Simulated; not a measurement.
# AsEr, r2SCAN: a self-consistent calculation at fixed positions

Program: an electronic-structure code (development build), plane waves with its own PAW datasets. The cell is a known structure type with other elements put in, at an estimated volume. It was generated, and needn't be a real material.

## Input

Lengths are in Å, energies in eV and positions fractional. Keys for the starting density, mixing and convergence are left out.

```yaml
crystal:
  lattice:
    - [0.0, 3.010677, 3.010677]
    - [3.010677, 0.0, 3.010677]
    - [3.010677, 3.010677, 0.0]
  atoms:
    - { symbol: As, position: [0.0, 0.0, 0.0] }
    - { symbol: Er, position: [0.5, 0.5, 0.5] }
kpoints:
  mp_grid: { grid: [5, 5, 5], shift: [0.0, 0.0, 0.0] }
magnetization:
  spin_polarized: false
scf:
  occupations: { method: fermi_dirac }
  lower_state_search: standard
hamiltonian:
  pseudopotentials: { kind: paw }
  xc: r2scan
basis:
  ecutwfc: 500
```

## Result

- Free energy: -16964.1816 eV per cell, -8482.0908 eV per atom (its zero depends on the PAW datasets)
- Energy extrapolated to zero smearing: -16963.9935 eV per cell
- Valence electrons: 37
- k-points at the start of the run: 63 (the crystal's symmetry wasn't imposed)
- Spin: not polarised

Electrons near each atom are the smooth valence density's integral over a sphere (radii in Å: As 1.40, Er 1.40). The spheres may overlap, only waves up to 11 Å⁻¹ are summed, and the values aren't ionic charges.

| Atom | Electrons |
|---|---|
| As 1 | 14.14 |
| Er 2 | 19.83 |

Long-wave Fourier components of the smooth valence density, as its integral over the cell times exp(-iG·r), in electrons:

| h k l | d, Å | Re | Im |
|---|---|---|---|
| 0 1 0 | 3.476 | -4.68 | 0.00 |
| 1 0 0 | 3.476 | -4.68 | 0.00 |
| 0 0 1 | 3.476 | -4.68 | 0.00 |
| 1 1 1 | 3.476 | -4.68 | 0.00 |
| 0 1 1 | 3.011 | 24.6 | 0.00 |
| 1 0 1 | 3.011 | 24.6 | 0.00 |
| 1 1 0 | 3.011 | 24.6 | 0.00 |
| 0 1 -1 | 2.129 | 18.5 | 0.00 |
| 1 0 -1 | 2.129 | 18.5 | 0.00 |
| 1 1 2 | 2.129 | 18.5 | 0.00 |
| 1 2 1 | 2.129 | 18.5 | 0.00 |
| 1 -1 0 | 2.129 | 18.5 | 0.00 |
| 2 1 1 | 2.129 | 18.5 | 0.00 |
| 0 2 1 | 1.815 | -2.76 | 0.00 |

This state isn't known to be the ground state.
